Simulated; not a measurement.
# V2C2O6, PBE +U: a self-consistent calculation at fixed positions

Program: an electronic-structure code (development build), plane waves with its own PAW datasets. The cell is a known structure type with other elements put in, at an estimated volume. It was generated, and needn't be a real material.

## Input

Lengths are in Å, energies in eV and positions fractional. Keys for the starting density, mixing and convergence are left out.

```yaml
crystal:
  lattice:
    - [4.6181, 0.0, 0.0]
    - [-2.30905, 3.999392, 0.0]
    - [0.0, -2.666258, 4.987259]
  atoms:
    - { symbol: V, position: [0.0, 0.0, 0.0], spin: 2.0 }
    - { symbol: V, position: [0.5, 0.0, 0.5], spin: -2.0 }
    - { symbol: C, position: [0.25, 0.5, 0.75] }
    - { symbol: C, position: [0.75, 0.5, 0.25] }
    - { symbol: O, position: [0.5267, 0.5, 0.75] }
    - { symbol: O, position: [0.25, 0.7767, 0.75] }
    - { symbol: O, position: [0.9733, 0.2233, 0.75] }
    - { symbol: O, position: [0.4733, 0.5, 0.25] }
    - { symbol: O, position: [0.75, 0.2233, 0.25] }
    - { symbol: O, position: [0.0267, 0.7767, 0.25] }
kpoints:
  mp_grid: { grid: [5, 5, 4], shift: [0.0, 0.0, 0.0] }
magnetization:
  spin_polarized: true
scf:
  occupations: { method: fermi_dirac }
hamiltonian:
  pseudopotentials: { kind: paw }
  xc: pbe
  hubbard:
    projectors: all-electron-ortho-atomic
    sites: [{ species: V, l: d, u_eff: 3.11 }]
    double_counting: amf
basis:
  ecutwfc: 420
```

## Result

- Free energy: -9734.5417 eV per cell, -973.4542 eV per atom (its zero depends on the PAW datasets)
- Energy extrapolated to zero smearing: -9734.5417 eV per cell
- Valence electrons: 70
- k-points at the start of the run: 51
- Spin: collinear
- Total spin moment of the cell: about 0.0 μB

Electrons near each atom are the smooth valence density's integral over a sphere (radii in Å: V 1.40, C 1.06, O 0.95). The spheres may overlap, only waves up to 11 Å⁻¹ are summed, and the values aren't ionic charges. The spin moments are the program's own, from other spheres that don't overlap.

| Atom | Electrons | Spin moment, μB |
|---|---|---|
| V 1 | 12.42 | 0.71 |
| V 2 | 12.42 | -0.71 |
| C 3 | 6.07 | 0.00 |
| C 4 | 6.07 | 0.00 |
| O 5 | 6.04 | 0.00 |
| O 6 | 6.04 | 0.00 |
| O 7 | 6.04 | 0.00 |
| O 8 | 6.04 | 0.00 |
| O 9 | 6.04 | 0.00 |
| O 10 | 6.04 | 0.00 |

Long-wave Fourier components of the smooth valence density, as its integral over the cell times exp(-iG·r), in electrons:

| h k l | d, Å | Re | Im |
|---|---|---|---|
| 0 1 0 | 3.527 | 7.37 | 0.00 |
| 1 0 -1 | 3.527 | 7.37 | 0.00 |
| 1 -1 1 | 3.527 | 7.37 | 0.00 |
| 0 1 -2 | 2.732 | 24.8 | 0.00 |
| 1 0 1 | 2.732 | 24.8 | 0.00 |
| 1 -1 -1 | 2.732 | 24.8 | 0.00 |
| 0 0 2 | 2.494 | -12.0 | 0.00 |
| 1 1 -1 | 2.309 | 7.13 | 0.00 |
| 1 -2 1 | 2.309 | 7.13 | 0.00 |
| 2 -1 0 | 2.309 | 7.12 | 0.00 |
| 1 1 0 | 2.095 | 14.9 | 0.00 |
| 1 1 -2 | 2.095 | -14.9 | 0.00 |
| 1 -2 0 | 2.095 | -14.9 | 0.00 |
| 1 -2 2 | 2.095 | 14.9 | 0.00 |

This state isn't known to be the ground state.
